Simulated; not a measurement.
# Co2Sb2Se2, a composed functional: a self-consistent calculation at fixed positions

Program: an electronic-structure code (development build), plane waves with its own PAW datasets. The cell is a known structure type with other elements put in, then strained and with its atoms displaced. It was generated, and needn't be a real material.

## Input

Lengths are in Å, energies in eV and positions fractional. Keys for the starting density, mixing and convergence are left out.

```yaml
crystal:
  lattice:
    - [4.969897, -0.002519, 0.004589]
    - [-0.003025, 5.932228, 0.011768]
    - [0.003398, 0.007256, 3.667391]
  atoms:
    - { symbol: Co, position: [0.300607, 0.001934, 0.011736] }
    - { symbol: Co, position: [0.701109, 0.484536, 0.548684] }
    - { symbol: Sb, position: [0.03819, 0.369762, 0.001785] }
    - { symbol: Sb, position: [0.936919, 0.872577, 0.522088] }
    - { symbol: Se, position: [0.448855, 0.628166, 0.030116] }
    - { symbol: Se, position: [0.566414, 0.125058, 0.485609] }
kpoints:
  mp_grid: { grid: [4, 3, 5], shift: [0.0, 0.5, 0.5] }
magnetization:
  spin_polarized: false
scf:
  occupations: { method: fermi_dirac }
  lower_state_search: "off"
hamiltonian:
  pseudopotentials: { kind: paw }
  xc: { exchange: pbe, correlation: none }
basis:
  ecutwfc: 420
```

## Result

- Free energy: -33847.7619 eV per cell, -5641.2936 eV per atom (its zero depends on the PAW datasets)
- Energy extrapolated to zero smearing: -33847.7246 eV per cell
- Valence electrons: 96
- k-points at the start of the run: 31
- Spin: not polarised

Electrons near each atom are the smooth valence density's integral over a sphere (radii in Å: Co 1.39, Sb 1.40, Se 1.40). The spheres may overlap, only waves up to 11 Å⁻¹ are summed, and the values aren't ionic charges.

| Atom | Electrons |
|---|---|
| Co 1 | 16.99 |
| Co 2 | 17.15 |
| Sb 3 | 13.27 |
| Sb 4 | 13.28 |
| Se 5 | 15.33 |
| Se 6 | 15.46 |

Long-wave Fourier components of the smooth valence density, as its integral over the cell times exp(-iG·r), in electrons:

| h k l | d, Å | Re | Im |
|---|---|---|---|
| 0 1 0 | 5.932 | 0.42 | -1.67 |
| 1 0 0 | 4.970 | -12.0 | 3.03 |
| 1 -1 0 | 3.812 | -3.01 | -15.4 |
| 1 1 0 | 3.808 | 2.52 | -16.4 |
| 0 0 1 | 3.667 | 0.54 | 1.08 |
| 0 1 1 | 3.125 | -2.70 | 0.43 |
| 0 1 -1 | 3.114 | -3.04 | 6.70 |
| 0 2 0 | 2.966 | 23.7 | -1.93 |
| 1 0 1 | 2.954 | -5.28 | -33.5 |
| 1 0 -1 | 2.948 | 5.22 | -39.4 |
| 1 1 1 | 2.647 | -4.09 | -25.4 |
| 1 -1 -1 | 2.644 | -7.99 | 20.1 |
| 1 -1 1 | 2.641 | 1.11 | 24.2 |
| 1 1 -1 | 2.636 | -6.79 | -27.0 |

This state isn't known to be the ground state.
